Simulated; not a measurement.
# FeO, r2SCAN +U: a self-consistent calculation at fixed positions

Program: an electronic-structure code (development build), plane waves with its own PAW datasets. The cell is a known structure type with other elements put in, at an estimated volume. It was generated, and needn't be a real material.

## Input

Lengths are in Å, energies in eV and positions fractional. Keys for the starting density, mixing and convergence are left out.

```yaml
crystal:
  lattice:
    - [0.0, 2.21961088, 2.21961088]
    - [2.21961088, 0.0, 2.21961088]
    - [2.21961088, 2.21961088, 0.0]
  atoms:
    - { symbol: Fe, position: [0.0, 0.0, 0.0], spin: 4.0 }
    - { symbol: O, position: [0.5, 0.5, 0.5] }
kpoints:
  mp_grid: { grid: [7, 7, 7], shift: [0.0, 0.0, 0.0] }
magnetization:
  spin_polarized: true
scf:
  occupations: { method: fermi_dirac }
hamiltonian:
  pseudopotentials: { kind: paw }
  xc: r2scan
  hubbard:
    projectors: all-electron-ortho-atomic
    sites: [{ species: Fe, l: d, u_eff: 5.68 }]
basis:
  ecutwfc: 500
```

## Result

- Free energy: -5053.2865 eV per cell, -2526.6432 eV per atom (its zero depends on the PAW datasets)
- Energy extrapolated to zero smearing: -5053.2865 eV per cell
- Valence electrons: 22
- k-points at the start of the run: 172 (the crystal's symmetry wasn't imposed)
- Spin: collinear
- Total spin moment of the cell: about 4.0 μB

Electrons near each atom are the smooth valence density's integral over a sphere (radii in Å: Fe 1.40, O 0.95). The spheres may overlap, only waves up to 11 Å⁻¹ are summed, and the values aren't ionic charges. The spin moments are the program's own, from other spheres that don't overlap.

| Atom | Electrons | Spin moment, μB |
|---|---|---|
| Fe 1 | 15.18 | 3.59 |
| O 2 | 5.72 | 0.13 |

Eigenvalues of the Hubbard occupation matrices (spin up; spin down):

- Fe 1 3d: 1.00 1.00 1.00 1.00 1.00; 0.02 0.03 0.07 0.08 0.99

Long-wave Fourier components of the smooth valence density, as its integral over the cell times exp(-iG·r), in electrons:

| h k l | d, Å | Re | Im |
|---|---|---|---|
| 0 0 1 | 2.563 | 6.21 | 0.00 |
| 0 1 0 | 2.563 | 6.32 | 0.00 |
| 1 0 0 | 2.563 | 6.32 | 0.00 |
| 1 1 1 | 2.563 | 6.21 | 0.00 |
| 0 1 1 | 2.220 | 12.8 | 0.00 |
| 1 0 1 | 2.220 | 12.8 | 0.00 |
| 1 1 0 | 2.220 | 12.7 | 0.00 |
| 0 1 -1 | 1.569 | 8.40 | 0.00 |
| 1 0 -1 | 1.569 | 8.40 | 0.00 |
| 1 1 2 | 1.569 | 8.21 | 0.00 |
| 1 2 1 | 1.569 | 8.40 | 0.00 |
| 1 -1 0 | 1.569 | 8.64 | 0.00 |
| 2 1 1 | 1.569 | 8.40 | 0.00 |
| 0 1 2 | 1.339 | 3.65 | 0.00 |

This state isn't known to be the ground state.
